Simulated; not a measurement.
# LuSb3, a composed functional: a self-consistent calculation at fixed positions

Program: an electronic-structure code (development build), plane waves with its own PAW datasets. The cell is a known structure type with other elements put in, at an estimated volume. It was generated, and needn't be a real material.

## Input

Lengths are in Å, energies in eV and positions fractional. Keys for the starting density, mixing and convergence are left out.

```yaml
crystal:
  lattice:
    - [4.704961, 0.0, 0.0]
    - [0.0, 4.704961, 0.0]
    - [0.0, 0.0, 4.704961]
  atoms:
    - { symbol: Lu, position: [0.0, 0.0, 0.0] }
    - { symbol: Sb, position: [0.0, 0.5, 0.5] }
    - { symbol: Sb, position: [0.5, 0.0, 0.5] }
    - { symbol: Sb, position: [0.5, 0.5, 0.0] }
kpoints:
  mp_grid: { grid: [4, 4, 4], shift: [0.0, 0.0, 0.0] }
magnetization:
  spin_polarized: false
scf:
  occupations: { method: fermi_dirac }
  lower_state_search: "off"
hamiltonian:
  pseudopotentials: { kind: paw }
  xc:
    exchange: { pbe: { weight: 1.0, kappa: 0.839, mu: 0.1191 } }
    correlation: pbe
basis:
  ecutwfc: 420
```

## Result

- Free energy: -33776.5716 eV per cell, -8444.1429 eV per atom (its zero depends on the PAW datasets)
- Energy extrapolated to zero smearing: -33776.5353 eV per cell
- Valence electrons: 70
- k-points at the start of the run: 10
- Spin: not polarised

Electrons near each atom are the smooth valence density's integral over a sphere (radii in Å: Lu 1.40, Sb 1.40). The spheres may overlap, only waves up to 11 Å⁻¹ are summed, and the values aren't ionic charges.

| Atom | Electrons |
|---|---|
| Lu 1 | 22.74 |
| Sb 2 | 13.03 |
| Sb 3 | 13.03 |
| Sb 4 | 13.03 |

Long-wave Fourier components of the smooth valence density, as its integral over the cell times exp(-iG·r), in electrons:

| h k l | d, Å | Re | Im |
|---|---|---|---|
| 0 0 1 | 4.705 | 9.09 | 0.00 |
| 0 1 0 | 4.705 | 9.09 | 0.00 |
| 1 0 0 | 4.705 | 9.09 | 0.00 |
| 0 1 1 | 3.327 | 8.46 | 0.00 |
| 0 1 -1 | 3.327 | 8.46 | 0.00 |
| 1 0 1 | 3.327 | 8.46 | 0.00 |
| 1 0 -1 | 3.327 | 8.46 | 0.00 |
| 1 1 0 | 3.327 | 8.46 | 0.00 |
| 1 -1 0 | 3.327 | 8.46 | 0.00 |
| 1 1 1 | 2.716 | 40.4 | 0.00 |
| 1 1 -1 | 2.716 | 40.4 | 0.00 |
| 1 -1 1 | 2.716 | 40.4 | 0.00 |
| 1 -1 -1 | 2.716 | 40.4 | 0.00 |
| 0 0 2 | 2.353 | 35.6 | 0.00 |

This state isn't known to be the ground state.
